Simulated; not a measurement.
# Cs2Zn2S8, PBEsol with spin-orbit coupling: a self-consistent calculation at fixed positions

Program: an electronic-structure code (development build), plane waves with its own PAW datasets. The cell is a crystal's, with a point defect. It was generated, and needn't be a real material.

## Input

Lengths are in Å, energies in eV and positions fractional. Keys for the starting density, mixing and convergence are left out.

```yaml
crystal:
  lattice:
    - [5.587055, 0.002987, -0.026355]
    - [-2.585307, 6.800938, -0.163111]
    - [-1.183184, -3.183003, 8.249551]
  atoms:
    - { symbol: Cs, position: [0.359958, 0.644167, 0.266094] }
    - { symbol: Cs, position: [0.622106, 0.369241, 0.746961] }
    - { symbol: Zn, position: [0.252168, 0.022843, 0.0032] }
    - { symbol: S, position: [0.762462, 0.9857, 0.001262] }
    - { symbol: S, position: [0.006134, 0.096941, 0.809594] }
    - { symbol: S, position: [0.996069, 0.909424, 0.181535] }
    - { symbol: S, position: [0.70181, 0.282284, 0.129387] }
    - { symbol: S, position: [0.342764, 0.720764, 0.874795] }
    - { symbol: S, position: [0.111029, 0.227902, 0.362813] }
    - { symbol: S, position: [0.913896, 0.831282, 0.63809] }
    - { symbol: Zn, position: [0.727045, 0.250753, 0.338037] }
    - { symbol: S, position: [0.258765, 0.744451, 0.648322] }
kpoints:
  mp_grid: { grid: [4, 3, 3], shift: [0.5, 0.0, 0.0] }
magnetization:
  noncollinear: true
  spin_orbit: true
scf:
  occupations: { method: fermi_dirac, width: 0.0237 }
hamiltonian:
  pseudopotentials: { kind: paw_fr }
  xc: pbesol
basis:
  ecutwfc: 420
```

## Result

- Free energy: -24820.2225 eV per cell, -2068.3519 eV per atom (its zero depends on the PAW datasets)
- Energy extrapolated to zero smearing: -24820.2182 eV per cell
- Valence electrons: 90
- k-points at the start of the run: 18
- Spin: spinor wavefunctions, with every site's spin moment under 0.01 μB

Electrons near each atom are the smooth valence density's integral over a sphere (radii in Å: Cs 1.40, Zn 1.40, S 1.32). The spheres may overlap, only waves up to 11 Å⁻¹ are summed, and the values aren't ionic charges.

| Atom | Electrons |
|---|---|
| Cs 1 | 6.69 |
| Cs 2 | 6.69 |
| Zn 3 | 11.42 |
| S 4 | 5.45 |
| S 5 | 5.67 |
| S 6 | 5.36 |
| S 7 | 5.66 |
| S 8 | 5.45 |
| S 9 | 5.36 |
| S 10 | 5.63 |
| Zn 11 | 11.80 |
| S 12 | 5.39 |

Long-wave Fourier components of the smooth valence density, as its integral over the cell times exp(-iG·r), in electrons:

| h k l | d, Å | Re | Im |
|---|---|---|---|
| 0 0 1 | 8.159 | 11.2 | -5.52 |
| 0 1 0 | 6.283 | 16.0 | -7.55 |
| 0 1 -1 | 6.278 | 28.1 | 1.23 |
| 1 -1 0 | 5.108 | -6.18 | -5.35 |
| 1 0 0 | 5.020 | 2.90 | -0.61 |
| 1 0 -1 | 4.927 | -7.95 | -7.74 |
| 1 -1 1 | 4.391 | 8.15 | 1.35 |
| 1 -1 -1 | 4.271 | -1.01 | -12.8 |
| 0 1 1 | 4.251 | 2.86 | 2.53 |
| 0 1 -2 | 4.247 | 1.02 | 4.98 |
| 0 0 2 | 4.080 | -8.17 | 5.05 |
| 1 0 1 | 3.829 | 3.98 | -7.35 |
| 1 0 -2 | 3.707 | 1.63 | -6.11 |
| 1 1 -1 | 3.575 | -1.64 | -3.05 |

This state isn't known to be the ground state.
